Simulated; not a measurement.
# NiO2H2, ωPBEh: a self-consistent calculation at fixed positions

Program: an electronic-structure code (development build), plane waves with its own PAW datasets. The cell is strained, with displaced atoms. It was generated, and needn't be a real material.

## Input

Lengths are in Å, energies in eV and positions fractional. Keys for the starting density, mixing and convergence are left out.

```yaml
crystal:
  lattice:
    - [3.131927, -0.014125, 0.002355]
    - [-1.578196, 2.749304, 0.014565]
    - [0.003468, 0.026776, 4.596946]
  atoms:
    - { symbol: Ni, position: [0.004284, 0.020304, 0.003575], spin: 2.0 }
    - { symbol: O, position: [0.352891, 0.687877, 0.209755], spin: 0.0 }
    - { symbol: O, position: [0.664978, 0.337896, 0.790873], spin: 0.0 }
    - { symbol: H, position: [0.302297, 0.636712, 0.463591], spin: 0.0 }
    - { symbol: H, position: [0.656705, 0.324899, 0.543103], spin: 0.0 }
kpoints:
  mp_grid: { grid: [7, 7, 4], shift: [0, 0, 0] }
magnetization:
  spin_polarized: true
scf:
  occupations: { method: fermi_dirac }
hamiltonian:
  pseudopotentials: { kind: paw }
  xc: wpbeh
basis:
  ecutwfc: 420
```

## Result

- Free energy: -7004.7603 eV per cell, -1400.9521 eV per atom (its zero depends on the PAW datasets)
- Energy extrapolated to zero smearing: -7004.7603 eV per cell
- Valence electrons: 32
- k-points at the start of the run: 99
- Spin: collinear
- Total spin moment of the cell: about 2.0 μB

Electrons near each atom are the smooth valence density's integral over a sphere (radii in Å: Ni 1.38, O 0.95, H 0.66). The spheres may overlap, only waves up to 11 Å⁻¹ are summed, and the values aren't ionic charges. The spin moments are the program's own, from other spheres that don't overlap.

| Atom | Electrons | Spin moment, μB |
|---|---|---|
| Ni 1 | 17.71 | 1.71 |
| O 2 | 5.74 | 0.08 |
| O 3 | 5.76 | 0.07 |
| H 4 | 0.67 | 0.00 |
| H 5 | 0.71 | 0.00 |

Long-wave Fourier components of the smooth valence density, as its integral over the cell times exp(-iG·r), in electrons:

| h k l | d, Å | Re | Im |
|---|---|---|---|
| 0 0 1 | 4.597 | 16.9 | -0.32 |
| 0 1 0 | 2.742 | 8.48 | -1.39 |
| 1 -1 0 | 2.730 | 8.27 | 1.18 |
| 1 0 0 | 2.709 | 7.79 | -0.13 |
| 0 1 1 | 2.367 | 17.8 | -2.18 |
| 1 -1 -1 | 2.352 | 4.79 | 1.28 |
| 0 1 -1 | 2.343 | 4.81 | -0.65 |
| 1 -1 1 | 2.343 | 17.6 | 1.03 |
| 1 0 1 | 2.341 | 5.02 | -0.18 |
| 1 0 -1 | 2.327 | 17.0 | -0.25 |
| 0 0 2 | 2.298 | 5.84 | -0.52 |
| 0 1 2 | 1.772 | 12.9 | -2.00 |
| 1 -1 -2 | 1.762 | 9.35 | 1.37 |
| 1 0 2 | 1.759 | 9.84 | -0.70 |

This state isn't known to be the ground state.
